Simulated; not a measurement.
# Cu2, r2SCAN: a self-consistent calculation at fixed positions

Program: an electronic-structure code (development build), plane waves with its own PAW datasets. The system is an isolated atom, molecule or cluster in a periodic box.

## Input

Lengths are in Å, energies in eV and positions fractional. Keys for the starting density, mixing and convergence are left out.

```yaml
crystal:
  lattice:
    - [12.421291, 0.0, 0.0]
    - [0.0, 10.211677, 0.0]
    - [0.0, 0.0, 12.939019]
  atoms:
    - { symbol: Cu, position: [0.880607, 0.623774, 0.521857] }
    - { symbol: Cu, position: [0.753421, 0.5112, 0.754386] }
kpoints:
  mp_grid: { grid: [1, 1, 1], shift: [0.0, 0.0, 0.0] }
magnetization:
  spin_polarized: false
scf:
  occupations: { method: fermi_dirac, width: 0.1343 }
  lower_state_search: "off"
hamiltonian:
  pseudopotentials: { kind: paw }
  xc: r2scan
basis:
  ecutwfc: 500
```

## Result

- Free energy: -13255.0132 eV per cell, -6627.5066 eV per atom (its zero depends on the PAW datasets)
- Energy extrapolated to zero smearing: -13254.9669 eV per cell
- Valence electrons: 38
- k-points at the start of the run: 1
- Spin: not polarised

Electrons near each atom are the smooth valence density's integral over a sphere (radii in Å: Cu 1.40). The spheres may overlap, only waves up to 11 Å⁻¹ are summed, and the values aren't ionic charges.

| Atom | Electrons |
|---|---|
| Cu 1 | 17.89 |
| Cu 2 | 17.89 |

Long-wave Fourier components of the smooth valence density, as its integral over the cell times exp(-iG·r), in electrons:

| h k l | d, Å | Re | Im |
|---|---|---|---|
| 0 0 1 | 12.939 | -18.0 | 21.3 |
| 1 0 0 | 12.421 | 14.0 | 31.4 |
| 0 1 0 | 10.212 | -31.6 | 14.3 |
| 1 0 1 | 8.961 | -33.3 | -9.64 |
| 1 0 -1 | 8.961 | 6.84 | -14.3 |
| 0 1 1 | 8.016 | 9.30 | -32.5 |
| 0 1 -1 | 8.016 | 15.5 | 7.37 |
| 1 1 0 | 7.888 | -19.9 | -17.6 |
| 1 -1 0 | 7.888 | 0.11 | -36.2 |
| 1 1 1 | 6.735 | 35.3 | -5.05 |
| 1 1 -1 | 6.735 | -0.08 | 3.35 |
| 1 -1 1 | 6.735 | 21.1 | 18.0 |
| 1 -1 -1 | 6.735 | -19.5 | 16.4 |
| 0 0 2 | 6.470 | -0.68 | -4.06 |

This state isn't known to be the ground state.
